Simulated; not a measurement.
# MgIr6As4, LDA: a self-consistent calculation at fixed positions

Program: an electronic-structure code (development build), plane waves with its own PAW datasets. The cell is a known structure type with other elements put in, then strained and with its atoms displaced. It was generated, and needn't be a real material.

## Input

Lengths are in Å, energies in eV and positions fractional. Keys for the starting density, mixing and convergence are left out.

```yaml
crystal:
  lattice:
    - [3.769308, 6.417085, 0.00102]
    - [-3.751778, 6.406963, -0.017532]
    - [0.009216, -0.004736, 3.735962]
  atoms:
    - { symbol: Mg, position: [0.003357, 0.018586, 0.972453] }
    - { symbol: Ir, position: [0.540972, 0.924928, 0.991237] }
    - { symbol: Ir, position: [0.920644, 0.534491, 0.05257] }
    - { symbol: Ir, position: [0.5205, 0.532632, 0.988862] }
    - { symbol: Ir, position: [0.169267, 0.61869, 0.488623] }
    - { symbol: Ir, position: [0.610813, 0.205809, 0.505588] }
    - { symbol: Ir, position: [0.180228, 0.185098, 0.501045] }
    - { symbol: As, position: [0.31868, 0.328885, 0.969321] }
    - { symbol: As, position: [0.805657, 0.378904, 0.48579] }
    - { symbol: As, position: [0.368348, 0.798035, 0.44711] }
    - { symbol: As, position: [0.797172, 0.824179, 0.480933] }
kpoints:
  mp_grid: { grid: [3, 3, 5], shift: [0.0, 0.5, 0.0] }
magnetization:
  spin_polarized: false
scf:
  occupations: { method: methfessel_paxton, width: 0.0329 }
  lower_state_search: "off"
hamiltonian:
  pseudopotentials: { kind: paw }
  xc: lda
basis:
  ecutwfc: 420
```

## Result

- Free energy: -90976.7815 eV per cell, -8270.6165 eV per atom (its zero depends on the PAW datasets)
- Energy extrapolated to zero smearing: -90976.7813 eV per cell
- Valence electrons: 172
- k-points at the start of the run: 23
- Spin: not polarised

Electrons near each atom are the smooth valence density's integral over a sphere (radii in Å: Mg 1.40, Ir 1.40, As 1.40). The spheres may overlap, only waves up to 11 Å⁻¹ are summed, and the values aren't ionic charges.

| Atom | Electrons |
|---|---|
| Mg 1 | 8.83 |
| Ir 2 | 16.00 |
| Ir 3 | 16.09 |
| Ir 4 | 16.06 |
| Ir 5 | 16.06 |
| Ir 6 | 16.07 |
| Ir 7 | 16.06 |
| As 8 | 14.47 |
| As 9 | 14.63 |
| As 10 | 14.48 |
| As 11 | 14.55 |

Long-wave Fourier components of the smooth valence density, as its integral over the cell times exp(-iG·r), in electrons:

| h k l | d, Å | Re | Im |
|---|---|---|---|
| 1 0 0 | 6.495 | -11.3 | -0.93 |
| 0 1 0 | 6.480 | -14.1 | -2.19 |
| 1 1 0 | 6.412 | -11.9 | -0.42 |
| 1 -1 0 | 3.760 | -5.58 | 1.62 |
| 0 0 1 | 3.736 | -15.2 | -5.29 |
| 2 1 0 | 3.721 | -8.83 | -3.57 |
| 1 2 0 | 3.712 | -8.41 | -2.42 |
| 2 0 0 | 3.248 | -2.37 | 3.72 |
| 0 1 -1 | 3.244 | -15.0 | -2.76 |
| 1 0 1 | 3.243 | -8.68 | -3.90 |
| 0 2 0 | 3.240 | -2.95 | 7.63 |
| 1 0 -1 | 3.234 | -12.7 | 1.95 |
| 1 1 -1 | 3.232 | -6.06 | -4.72 |
| 0 1 1 | 3.229 | -1.07 | 3.84 |

This state isn't known to be the ground state.
